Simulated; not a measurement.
# Mn2Cr2O8Li2, PBE +U: a self-consistent calculation at fixed positions

Program: an electronic-structure code (development build), plane waves with its own PAW datasets. The cell is a known structure type with other elements put in, at an estimated volume. It was generated, and needn't be a real material.

## Input

Lengths are in Å, energies in eV and positions fractional. Keys for the starting density, mixing and convergence are left out.

```yaml
crystal:
  lattice:
    - [2.77924715, 4.25274336, 0.0]
    - [2.77924715, -4.25274336, 0.0]
    - [0.0, 0.0, -6.16073153]
  atoms:
    - { symbol: Mn, position: [0.851, 0.149, 0.75] }
    - { symbol: Mn, position: [0.149, 0.851, 0.25] }
    - { symbol: Cr, position: [0.5, 0.5, 0.0] }
    - { symbol: Cr, position: [0.5, 0.5, 0.5] }
    - { symbol: O, position: [0.7335, 0.7717, 0.75] }
    - { symbol: O, position: [0.2665, 0.2283, 0.25] }
    - { symbol: O, position: [0.7717, 0.7335, 0.25] }
    - { symbol: O, position: [0.2283, 0.2665, 0.75] }
    - { symbol: O, position: [0.2584, 0.7416, 0.4686] }
    - { symbol: O, position: [0.7416, 0.2584, 0.9686] }
    - { symbol: O, position: [0.7416, 0.2584, 0.5314] }
    - { symbol: O, position: [0.2584, 0.7416, 0.0314] }
    - { symbol: Li, position: [0.1641, 0.8359, 0.75] }
    - { symbol: Li, position: [0.8359, 0.1641, 0.25] }
  symmetry: { detect: false, time_reversal: true }
kpoints:
  mp_grid: { grid: [4, 4, 3], shift: [0.5, 0.5, 0.0] }
magnetization:
  spin_polarized: true
scf:
  occupations: { method: fermi_dirac }
  lower_state_search: "off"
hamiltonian:
  pseudopotentials: { kind: paw }
  xc: pbe
  hubbard:
    projectors: all-electron-ortho-atomic
    sites:
      - { species: Cr, l: d, u: 3.56, j: 0.67 }
      - { species: Mn, l: d, u: 7.61, j: 0.67 }
basis:
  ecutwfc: 420
```

## Result

- Free energy: -19492.1513 eV per cell, -1392.2965 eV per atom (its zero depends on the PAW datasets)
- Energy extrapolated to zero smearing: -19492.1137 eV per cell
- Valence electrons: 112
- k-points at the start of the run: 24
- Spin: collinear
- Total spin moment of the cell: about -12.0 μB

Electrons near each atom are the smooth valence density's integral over a sphere (radii in Å: Mn 1.40, Cr 1.40, O 0.95, Li 1.40). The spheres may overlap, only waves up to 11 Å⁻¹ are summed, and the values aren't ionic charges. The spin moments are the program's own, from other spheres that don't overlap.

| Atom | Electrons | Spin moment, μB |
|---|---|---|
| Mn 1 | 17.20 | -2.46 |
| Mn 2 | 17.20 | -2.46 |
| Cr 3 | 13.39 | -2.63 |
| Cr 4 | 13.39 | -2.63 |
| O 5 | 5.77 | 0.05 |
| O 6 | 5.77 | 0.05 |
| O 7 | 5.77 | 0.05 |
| O 8 | 5.77 | 0.05 |
| O 9 | 5.81 | 0.11 |
| O 10 | 5.81 | 0.11 |
| O 11 | 5.81 | 0.11 |
| O 12 | 5.81 | 0.11 |
| Li 13 | 3.55 | 0.00 |
| Li 14 | 3.55 | 0.00 |

Long-wave Fourier components of the smooth valence density, as its integral over the cell times exp(-iG·r), in electrons:

| h k l | d, Å | Re | Im |
|---|---|---|---|
| 0 1 0 | 4.653 | -6.53 | 0.00 |
| 1 0 0 | 4.653 | -6.53 | 0.00 |
| 1 -1 0 | 4.253 | 12.2 | 0.00 |
| 0 1 1 | 3.713 | 18.7 | 0.00 |
| 0 1 -1 | 3.713 | -18.7 | 0.00 |
| 1 0 1 | 3.713 | -18.7 | 0.00 |
| 1 0 -1 | 3.713 | 18.7 | 0.00 |
| 1 -1 1 | 3.500 | -21.7 | 0.00 |
| 1 -1 -1 | 3.500 | 21.7 | 0.00 |
| 0 0 2 | 3.080 | -7.05 | 0.00 |
| 1 1 0 | 2.779 | 40.4 | 0.00 |
| 0 1 2 | 2.568 | -30.4 | 0.00 |
| 0 1 -2 | 2.568 | -30.4 | 0.00 |
| 1 0 2 | 2.568 | -30.4 | 0.00 |

This state isn't known to be the ground state.
